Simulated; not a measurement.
# Ga4LuNi, r2SCAN: a self-consistent calculation at fixed positions

Program: an electronic-structure code (development build), plane waves with its own PAW datasets. The cell is a known structure type with other elements put in, at an estimated volume. It was generated, and needn't be a real material.

## Input

Lengths are in Å, energies in eV and positions fractional. Keys for the starting density, mixing and convergence are left out.

```yaml
crystal:
  lattice:
    - [4.245767, 0.0, 0.0]
    - [-2.122883, 3.676944, 0.0]
    - [0.0, 0.0, 6.758528]
  atoms:
    - { symbol: Ga, position: [0.6667, 0.3333, 0.22249] }
    - { symbol: Ga, position: [0.6666, 0.3333, 0.77751] }
    - { symbol: Ga, position: [0.3333, 0.6667, 0.30839] }
    - { symbol: Ga, position: [0.3334, 0.6667, 0.69161] }
    - { symbol: Lu, position: [0.0, 0.0, 0.0] }
    - { symbol: Ni, position: [0.0, 0.0, 0.5] }
kpoints:
  mp_grid: { grid: [5, 5, 3], shift: [0.0, 0.0, 0.0] }
magnetization:
  spin_polarized: false
scf:
  occupations: { method: cold, width: 0.0629 }
  lower_state_search: "off"
hamiltonian:
  pseudopotentials: { kind: paw }
  xc: r2scan
basis:
  ecutwfc: 500
```

## Result

- Free energy: -35751.6523 eV per cell, -5958.6087 eV per atom (its zero depends on the PAW datasets)
- Energy extrapolated to zero smearing: -35751.6523 eV per cell
- Valence electrons: 95
- k-points at the start of the run: 24
- Spin: not polarised

Electrons near each atom are the smooth valence density's integral over a sphere (radii in Å: Ga 1.40, Lu 1.40, Ni 1.38). The spheres may overlap, only waves up to 11 Å⁻¹ are summed, and the values aren't ionic charges.

| Atom | Electrons |
|---|---|
| Ga 1 | 12.24 |
| Ga 2 | 12.24 |
| Ga 3 | 12.24 |
| Ga 4 | 12.24 |
| Lu 5 | 22.87 |
| Ni 6 | 17.28 |

Long-wave Fourier components of the smooth valence density, as its integral over the cell times exp(-iG·r), in electrons:

| h k l | d, Å | Re | Im |
|---|---|---|---|
| 0 0 1 | 6.758 | 1.43 | 0.00 |
| 0 1 0 | 3.677 | 13.8 | 0.01 |
| 1 0 0 | 3.677 | 13.8 | -0.01 |
| 1 -1 0 | 3.677 | 13.8 | 0.01 |
| 0 0 2 | 3.379 | 0.10 | 0.00 |
| 0 1 1 | 3.230 | 5.48 | -8.73 |
| 0 1 -1 | 3.230 | 5.48 | -8.73 |
| 1 -1 1 | 3.230 | 5.48 | -8.72 |
| 1 -1 -1 | 3.230 | 5.48 | -8.74 |
| 1 0 1 | 3.230 | 5.48 | 8.72 |
| 1 0 -1 | 3.230 | 5.48 | 8.74 |
| 0 1 2 | 2.488 | 41.1 | 2.77 |
| 0 1 -2 | 2.488 | 41.1 | 2.77 |
| 1 0 2 | 2.488 | 41.1 | -2.77 |

This state isn't known to be the ground state.
